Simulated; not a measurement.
# Pt3Zn, r2SCAN: a self-consistent calculation at fixed positions

Program: an electronic-structure code (development build), plane waves with its own PAW datasets. The cell is a known structure type with other elements put in, at an estimated volume. It was generated, and needn't be a real material.

## Input

Lengths are in Å, energies in eV and positions fractional. Keys for the starting density, mixing and convergence are left out.

```yaml
crystal:
  lattice:
    - [3.800342, 0.0, 0.0]
    - [0.0, 3.800342, 0.0]
    - [0.0, 0.0, 3.82068]
  atoms:
    - { symbol: Pt, position: [0.0, 0.5, 0.5] }
    - { symbol: Pt, position: [0.5, 0.0, 0.5] }
    - { symbol: Zn, position: [0.0, 0.0, 0.0] }
    - { symbol: Pt, position: [0.5, 0.5, 0.0] }
kpoints:
  mp_grid: { grid: [5, 5, 5], shift: [0.0, 0.0, 0.0] }
magnetization:
  spin_polarized: false
scf:
  occupations: { method: gaussian, width: 0.2231 }
  lower_state_search: "off"
hamiltonian:
  pseudopotentials: { kind: paw }
  xc: r2scan
basis:
  ecutwfc: 500
```

## Result

- Free energy: -40937.2665 eV per cell, -10234.3166 eV per atom (its zero depends on the PAW datasets)
- Energy extrapolated to zero smearing: -40937.2236 eV per cell
- Valence electrons: 66
- k-points at the start of the run: 18
- Spin: not polarised

Electrons near each atom are the smooth valence density's integral over a sphere (radii in Å: Pt 1.40, Zn 1.40). The spheres may overlap, only waves up to 11 Å⁻¹ are summed, and the values aren't ionic charges.

| Atom | Electrons |
|---|---|
| Pt 1 | 17.34 |
| Pt 2 | 17.34 |
| Zn 3 | 11.66 |
| Pt 4 | 17.33 |

Long-wave Fourier components of the smooth valence density, as its integral over the cell times exp(-iG·r), in electrons:

| h k l | d, Å | Re | Im |
|---|---|---|---|
| 0 0 1 | 3.821 | -3.57 | 0.00 |
| 0 1 0 | 3.800 | -3.55 | 0.00 |
| 1 0 0 | 3.800 | -3.55 | 0.00 |
| 0 1 1 | 2.694 | -1.84 | 0.00 |
| 0 1 -1 | 2.694 | -1.84 | 0.00 |
| 1 0 1 | 2.694 | -1.84 | 0.00 |
| 1 0 -1 | 2.694 | -1.84 | 0.00 |
| 1 1 0 | 2.687 | -1.82 | 0.00 |
| 1 -1 0 | 2.687 | -1.82 | 0.00 |
| 1 1 1 | 2.198 | 29.2 | 0.00 |
| 1 1 -1 | 2.198 | 29.2 | 0.00 |
| 1 -1 1 | 2.198 | 29.2 | 0.00 |
| 1 -1 -1 | 2.198 | 29.2 | 0.00 |
| 0 0 2 | 1.910 | 23.8 | 0.00 |

This state isn't known to be the ground state.
